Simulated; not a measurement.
# AuMg, PBE: a self-consistent calculation at fixed positions

Program: an electronic-structure code (development build), plane waves with its own PAW datasets. The cell is a known structure type with other elements put in, at an estimated volume. It was generated, and needn't be a real material.

## Input

Lengths are in Å, energies in eV and positions fractional. Keys for the starting density, mixing and convergence are left out.

```yaml
crystal:
  lattice:
    - [3.50388, 0.0, 0.0]
    - [0.0, 3.50388, 0.0]
    - [0.0, 0.0, 3.50388]
  atoms:
    - { symbol: Au, position: [0.0, 0.0, 0.0] }
    - { symbol: Mg, position: [0.5, 0.5, 0.5] }
kpoints:
  mp_grid: { grid: [5, 5, 5], shift: [0.5, 0.5, 0.5] }
magnetization:
  spin_polarized: false
scf:
  occupations: { method: fermi_dirac }
  lower_state_search: "off"
hamiltonian:
  pseudopotentials: { kind: paw }
  xc: pbe
basis:
  ecutwfc: 420
```

## Result

- Free energy: -15074.1205 eV per cell, -7537.0602 eV per atom (its zero depends on the PAW datasets)
- Energy extrapolated to zero smearing: -15074.1090 eV per cell
- Valence electrons: 29
- k-points at the start of the run: 10
- Spin: not polarised

Electrons near each atom are the smooth valence density's integral over a sphere (radii in Å: Au 1.40, Mg 1.40). The spheres may overlap, only waves up to 11 Å⁻¹ are summed, and the values aren't ionic charges.

| Atom | Electrons |
|---|---|
| Au 1 | 17.71 |
| Mg 2 | 8.76 |

Long-wave Fourier components of the smooth valence density, as its integral over the cell times exp(-iG·r), in electrons:

| h k l | d, Å | Re | Im |
|---|---|---|---|
| 0 0 1 | 3.504 | 5.72 | 0.00 |
| 0 1 0 | 3.504 | 5.72 | 0.00 |
| 1 0 0 | 3.504 | 5.72 | 0.00 |
| 0 1 1 | 2.478 | 16.0 | 0.00 |
| 0 1 -1 | 2.478 | 16.0 | 0.00 |
| 1 0 1 | 2.478 | 16.0 | 0.00 |
| 1 0 -1 | 2.478 | 16.0 | 0.00 |
| 1 1 0 | 2.478 | 16.0 | 0.00 |
| 1 -1 0 | 2.478 | 16.0 | 0.00 |
| 1 1 1 | 2.023 | 1.35 | 0.00 |
| 1 1 -1 | 2.023 | 1.35 | 0.00 |
| 1 -1 1 | 2.023 | 1.35 | 0.00 |
| 1 -1 -1 | 2.023 | 1.35 | 0.00 |
| 0 0 2 | 1.752 | 10.8 | 0.00 |

This state isn't known to be the ground state.
